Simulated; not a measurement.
# RuSr2H6, PBE: a self-consistent calculation at fixed positions

Program: an electronic-structure code (development build), plane waves with its own PAW datasets. The cell matches entry 1541263 of the Crystallography Open Database, at 1.033 times its volume per atom.

## Input

Lengths are in Å, energies in eV and positions fractional. Keys for the starting density, mixing and convergence are left out.

```yaml
crystal:
  lattice:
    - [0.0, 3.841748, 3.841748]
    - [3.841748, 0.0, 3.841748]
    - [3.841748, 3.841748, 0.0]
  atoms:
    - { symbol: Ru, position: [0.0, 0.0, 0.0] }
    - { symbol: Sr, position: [0.25, 0.25, 0.25] }
    - { symbol: Sr, position: [0.75, 0.75, 0.75] }
    - { symbol: H, position: [0.777, 0.223, 0.223] }
    - { symbol: H, position: [0.223, 0.777, 0.223] }
    - { symbol: H, position: [0.223, 0.777, 0.777] }
    - { symbol: H, position: [0.777, 0.223, 0.777] }
    - { symbol: H, position: [0.223, 0.223, 0.777] }
    - { symbol: H, position: [0.777, 0.777, 0.223] }
kpoints:
  mp_grid: { grid: [4, 4, 4], shift: [0.0, 0.0, 0.0] }
magnetization:
  spin_polarized: false
scf:
  occupations: { method: fermi_dirac, width: 0.0864 }
  lower_state_search: "off"
hamiltonian:
  pseudopotentials: { kind: paw }
  xc: pbe
basis:
  ecutwfc: 420
```

## Result

- Free energy: -13067.6372 eV per cell, -1451.9597 eV per atom (its zero depends on the PAW datasets)
- Energy extrapolated to zero smearing: -13067.6372 eV per cell
- Valence electrons: 42
- k-points at the start of the run: 8
- Spin: not polarised

Electrons near each atom are the smooth valence density's integral over a sphere (radii in Å: Ru 1.40, Sr 1.40, H 0.66). The spheres may overlap, only waves up to 11 Å⁻¹ are summed, and the values aren't ionic charges.

| Atom | Electrons |
|---|---|
| Ru 1 | 15.64 |
| Sr 2 | 8.02 |
| Sr 3 | 8.02 |
| H 4 | 0.69 |
| H 5 | 0.69 |
| H 6 | 0.69 |
| H 7 | 0.69 |
| H 8 | 0.69 |
| H 9 | 0.69 |

Long-wave Fourier components of the smooth valence density, as its integral over the cell times exp(-iG·r), in electrons:

| h k l | d, Å | Re | Im |
|---|---|---|---|
| 0 0 1 | 4.436 | 13.6 | 0.00 |
| 0 1 0 | 4.436 | 13.6 | 0.00 |
| 1 0 0 | 4.436 | 13.6 | 0.00 |
| 1 1 1 | 4.436 | 13.6 | 0.00 |
| 0 1 1 | 3.842 | 1.57 | 0.00 |
| 1 0 1 | 3.842 | 1.57 | 0.00 |
| 1 1 0 | 3.842 | 1.57 | 0.00 |
| 0 1 -1 | 2.716 | 15.7 | 0.00 |
| 1 0 -1 | 2.716 | 15.7 | 0.00 |
| 1 1 2 | 2.716 | 15.7 | 0.00 |
| 1 2 1 | 2.716 | 15.7 | 0.00 |
| 1 -1 0 | 2.716 | 15.7 | 0.00 |
| 2 1 1 | 2.716 | 15.7 | 0.00 |
| 0 1 2 | 2.317 | 6.85 | 0.00 |

This state isn't known to be the ground state.
